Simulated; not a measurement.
# O6Pb2TeMg, PBE: a self-consistent calculation at fixed positions

Program: an electronic-structure code (development build), plane waves with its own PAW datasets. The cell is strained, with displaced atoms. It was generated, and needn't be a real material.

## Input

Lengths are in Å, energies in eV and positions fractional. Keys for the starting density, mixing and convergence are left out.

```yaml
crystal:
  lattice:
    - [0.047099, 3.985773, 4.08328]
    - [3.892891, 0.109577, 4.020802]
    - [3.872632, 3.903036, 0.129836]
  atoms:
    - { symbol: O, position: [0.752123, 0.277258, 0.242332] }
    - { symbol: O, position: [0.272975, 0.7492, 0.238329] }
    - { symbol: O, position: [0.255727, 0.750574, 0.731553] }
    - { symbol: O, position: [0.737862, 0.237207, 0.762474] }
    - { symbol: O, position: [0.273888, 0.284939, 0.704792] }
    - { symbol: O, position: [0.712928, 0.752023, 0.251004] }
    - { symbol: Pb, position: [0.245675, 0.210125, 0.259228] }
    - { symbol: Pb, position: [0.776659, 0.7415, 0.771348] }
    - { symbol: Te, position: [0.447366, 0.545675, 0.517889] }
    - { symbol: Mg, position: [0.981674, 0.999292, 0.040254] }
kpoints:
  mp_grid: { grid: [4, 4, 4], shift: [0.5, 0.0, 0.0] }
magnetization:
  spin_polarized: false
scf:
  occupations: { method: gaussian, width: 0.0284 }
  lower_state_search: "off"
hamiltonian:
  pseudopotentials: { kind: paw }
  xc: pbe
basis:
  ecutwfc: 420
```

## Result

- Free energy: -36116.3631 eV per cell, -3611.6363 eV per atom (its zero depends on the PAW datasets)
- Energy extrapolated to zero smearing: -36116.3631 eV per cell
- Valence electrons: 90
- k-points at the start of the run: 32
- Spin: not polarised

Electrons near each atom are the smooth valence density's integral over a sphere (radii in Å: O 0.95, Pb 1.40, Te 1.40, Mg 1.40). The spheres may overlap, only waves up to 11 Å⁻¹ are summed, and the values aren't ionic charges.

| Atom | Electrons |
|---|---|
| O 1 | 5.73 |
| O 2 | 5.90 |
| O 3 | 6.06 |
| O 4 | 5.68 |
| O 5 | 5.87 |
| O 6 | 5.80 |
| Pb 7 | 11.87 |
| Pb 8 | 11.87 |
| Te 9 | 16.67 |
| Mg 10 | 9.97 |

Long-wave Fourier components of the smooth valence density, as its integral over the cell times exp(-iG·r), in electrons:

| h k l | d, Å | Re | Im |
|---|---|---|---|
| 1 1 1 | 4.624 | -12.1 | -0.34 |
| 1 0 0 | 4.551 | -4.49 | -2.91 |
| 0 1 0 | 4.457 | -2.80 | 3.73 |
| 0 0 1 | 4.427 | -4.14 | -1.12 |
| 1 1 0 | 3.983 | 11.2 | -0.37 |
| 1 0 1 | 3.886 | 10.4 | 7.11 |
| 0 1 1 | 3.859 | 9.66 | -6.56 |
| 2 1 1 | 2.852 | 20.6 | -0.07 |
| 1 2 1 | 2.795 | 19.6 | -0.28 |
| 1 0 -1 | 2.748 | 19.4 | 7.90 |
| 1 1 2 | 2.747 | 19.0 | -4.30 |
| 1 -1 0 | 2.730 | 18.2 | 4.21 |
| 0 1 -1 | 2.716 | 19.8 | 3.77 |
| 2 2 1 | 2.436 | 4.04 | 0.59 |

This state isn't known to be the ground state.
